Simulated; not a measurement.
# Gd, PBE: a self-consistent calculation at fixed positions

Program: an electronic-structure code (development build), plane waves with its own PAW datasets. The cell is a known structure type with other elements put in, then strained and with its atoms displaced. It was generated, and needn't be a real material.

## Input

Lengths are in Å, energies in eV and positions fractional. Keys for the starting density, mixing and convergence are left out.

```yaml
crystal:
  lattice:
    - [0.047313, 2.944464, 3.033775]
    - [2.942425, 0.057763, 3.023325]
    - [2.977089, 2.968678, 0.023099]
  atoms:
    - { symbol: Gd, position: [0.01669, 0.021362, 0.990982] }
kpoints:
  mp_grid: { grid: [5, 5, 5], shift: [0.5, 0.5, 0.5] }
magnetization:
  spin_polarized: false
scf:
  occupations: { method: fermi_dirac }
  lower_state_search: "off"
hamiltonian:
  pseudopotentials: { kind: paw }
  xc: pbe
basis:
  ecutwfc: 420
```

## Result

- Free energy: -9324.9032 eV per cell, -9324.9032 eV per atom (its zero depends on the PAW datasets)
- Energy extrapolated to zero smearing: -9324.4294 eV per cell
- Valence electrons: 18
- k-points at the start of the run: 63
- Spin: not polarised

Electrons near each atom are the smooth valence density's integral over a sphere (radii in Å: Gd 1.40). The spheres may overlap, only waves up to 11 Å⁻¹ are summed, and the values aren't ionic charges.

| Atom | Electrons |
|---|---|
| Gd 1 | 15.72 |

Long-wave Fourier components of the smooth valence density, as its integral over the cell times exp(-iG·r), in electrons:

| h k l | d, Å | Re | Im |
|---|---|---|---|
| 1 1 1 | 3.467 | 11.5 | -2.12 |
| 0 0 1 | 3.432 | 11.6 | 0.66 |
| 1 0 0 | 3.393 | 11.5 | -1.21 |
| 0 1 0 | 3.377 | 11.4 | -1.54 |
| 1 1 0 | 3.017 | 10.3 | -2.52 |
| 0 1 1 | 2.935 | 10.4 | -0.81 |
| 1 0 1 | 2.927 | 10.4 | -0.50 |
| 2 1 1 | 2.112 | 7.04 | -2.08 |
| 1 2 1 | 2.108 | 6.95 | -2.28 |
| 1 1 2 | 2.102 | 7.23 | -0.91 |
| 1 0 -1 | 2.100 | 7.18 | -1.17 |
| 0 1 -1 | 2.089 | 7.09 | -1.37 |
| 1 -1 0 | 2.044 | 6.98 | 0.20 |
| 2 2 1 | 1.822 | 5.26 | -2.36 |

This state isn't known to be the ground state.
